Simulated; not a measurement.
# Rh8V4Sn4, PBEsol: a self-consistent calculation at fixed positions

Program: an electronic-structure code (development build), plane waves with its own PAW datasets. The cell is a crystal's, with a point defect. It was generated, and needn't be a real material.

## Input

Lengths are in Å, energies in eV and positions fractional. Keys for the starting density, mixing and convergence are left out.

```yaml
crystal:
  lattice:
    - [5.87856, -0.010466, -0.0031]
    - [-0.010466, 5.888737, -0.016808]
    - [-0.003934, -0.021331, 7.460636]
  atoms:
    - { symbol: Rh, position: [0.996761, 0.496809, 0.992491] }
    - { symbol: Rh, position: [0.003878, 0.494157, 0.501314] }
    - { symbol: Rh, position: [0.499521, 0.005426, 0.999428] }
    - { symbol: Rh, position: [0.489387, 0.987759, 0.515278] }
    - { symbol: V, position: [0.250632, 0.254146, 0.250939] }
    - { symbol: Sn, position: [0.247513, 0.741718, 0.756597] }
    - { symbol: Sn, position: [0.753672, 0.753476, 0.24802] }
    - { symbol: Sn, position: [0.739445, 0.24703, 0.745562] }
    - { symbol: V, position: [0.265388, 0.243117, 0.753718] }
    - { symbol: V, position: [0.237061, 0.748807, 0.249192] }
    - { symbol: Sn, position: [0.750372, 0.753949, 0.750244] }
    - { symbol: V, position: [0.764043, 0.242415, 0.238637] }
    - { symbol: Rh, position: [0.00728, 0.996318, 0.998906] }
    - { symbol: Rh, position: [0.497822, 0.497921, 0.497435] }
    - { symbol: Rh, position: [0.499602, 0.504431, 0.008853] }
    - { symbol: Rh, position: [0.003945, 0.005249, 0.493888] }
kpoints:
  mp_grid: { grid: [3, 3, 3], shift: [0.0, 0.5, 0.0] }
magnetization:
  spin_polarized: false
scf:
  occupations: { method: fermi_dirac, width: 0.0363 }
  lower_state_search: "off"
hamiltonian:
  pseudopotentials: { kind: paw }
  xc: pbesol
basis:
  ecutwfc: 420
```

## Result

- Free energy: -86053.9470 eV per cell, -5378.3717 eV per atom (its zero depends on the PAW datasets)
- Energy extrapolated to zero smearing: -86053.8947 eV per cell
- Valence electrons: 244
- k-points at the start of the run: 14
- Spin: not polarised

Electrons near each atom are the smooth valence density's integral over a sphere (radii in Å: Rh 1.40, V 1.40, Sn 1.40). The spheres may overlap, only waves up to 11 Å⁻¹ are summed, and the values aren't ionic charges.

| Atom | Electrons |
|---|---|
| Rh 1 | 16.31 |
| Rh 2 | 16.26 |
| Rh 3 | 16.31 |
| Rh 4 | 16.30 |
| V 5 | 11.99 |
| Sn 6 | 12.51 |
| Sn 7 | 12.45 |
| Sn 8 | 12.49 |
| V 9 | 12.08 |
| V 10 | 12.03 |
| Sn 11 | 12.49 |
| V 12 | 12.01 |
| Rh 13 | 16.32 |
| Rh 14 | 16.26 |
| Rh 15 | 16.29 |
| Rh 16 | 16.27 |

Long-wave Fourier components of the smooth valence density, as its integral over the cell times exp(-iG·r), in electrons:

| h k l | d, Å | Re | Im |
|---|---|---|---|
| 0 0 1 | 7.460 | 1.50 | 2.05 |
| 0 1 0 | 5.889 | 0.76 | 0.77 |
| 1 0 0 | 5.878 | 0.49 | -1.49 |
| 0 1 -1 | 4.635 | 0.17 | -1.09 |
| 1 0 -1 | 4.620 | -0.01 | 4.89 |
| 1 0 1 | 4.615 | -0.01 | -2.32 |
| 0 1 1 | 4.609 | 0.15 | 1.21 |
| 1 -1 0 | 4.168 | 0.03 | -0.40 |
| 1 1 0 | 4.153 | 0.05 | 0.40 |
| 0 0 2 | 3.730 | 23.2 | -2.04 |
| 1 -1 1 | 3.644 | 1.37 | -5.33 |
| 1 1 -1 | 3.636 | 1.30 | 4.68 |
| 1 -1 -1 | 3.633 | -2.65 | 1.63 |
| 1 1 1 | 3.621 | -0.48 | -1.51 |

This state isn't known to be the ground state.
